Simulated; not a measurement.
# BiP, r2SCAN: a self-consistent calculation at fixed positions

Program: an electronic-structure code (development build), plane waves with its own PAW datasets. The system is an isolated atom, molecule or cluster in a periodic box.

## Input

Lengths are in Å, energies in eV and positions fractional. Keys for the starting density, mixing and convergence are left out.

```yaml
crystal:
  lattice:
    - [9.21451, 0.0, 0.0]
    - [0.0, 11.428163, 0.0]
    - [0.0, 0.0, 12.152742]
  atoms:
    - { symbol: Bi, position: [0.545686637, 0.382900241, 0.649521926], spin: 1.0 }
    - { symbol: P, position: [0.454313363, 0.617099759, 0.350478074], spin: -1.0 }
kpoints:
  mp_grid: { grid: [1, 1, 1], shift: [0.0, 0.0, 0.0] }
magnetization:
  spin_polarized: true
scf:
  occupations: { method: gaussian, width: 0.0438 }
hamiltonian:
  pseudopotentials: { kind: paw }
  xc: r2scan
basis:
  ecutwfc: 500
```

## Result

- Free energy: -13164.6199 eV per cell, -6582.3100 eV per atom (its zero depends on the PAW datasets)
- Energy extrapolated to zero smearing: -13164.6199 eV per cell
- Valence electrons: 20
- k-points at the start of the run: 1
- Spin: collinear
- Total spin moment of the cell: about 0.0 μB

Electrons near each atom are the smooth valence density's integral over a sphere (radii in Å: Bi 1.40, P 1.39). The spheres may overlap, only waves up to 11 Å⁻¹ are summed, and the values aren't ionic charges. The spin moments are the program's own, from other spheres that don't overlap.

| Atom | Electrons | Spin moment, μB |
|---|---|---|
| Bi 1 | 12.67 | 2.42 |
| P 2 | 3.73 | -2.76 |

Long-wave Fourier components of the smooth valence density, as its integral over the cell times exp(-iG·r), in electrons:

| h k l | d, Å | Re | Im |
|---|---|---|---|
| 0 0 1 | 12.153 | -11.2 | 7.75 |
| 0 1 0 | 11.428 | -14.0 | -6.41 |
| 1 0 0 | 9.214 | -17.5 | 2.65 |
| 0 1 1 | 8.325 | 17.5 | -1.87 |
| 0 1 -1 | 8.325 | -1.84 | 9.17 |
| 1 0 1 | 7.343 | 5.87 | -8.50 |
| 1 0 -1 | 7.343 | 13.8 | 5.48 |
| 1 1 0 | 7.173 | 15.5 | 3.90 |
| 1 -1 0 | 7.173 | 8.99 | -7.67 |
| 1 1 1 | 6.177 | -14.5 | 4.10 |
| 1 1 -1 | 6.177 | -2.99 | -8.55 |
| 1 -1 1 | 6.177 | 6.23 | 8.04 |
| 1 -1 -1 | 6.177 | -16.3 | 0.72 |
| 0 0 2 | 6.076 | -4.92 | -8.25 |

This state isn't known to be the ground state.
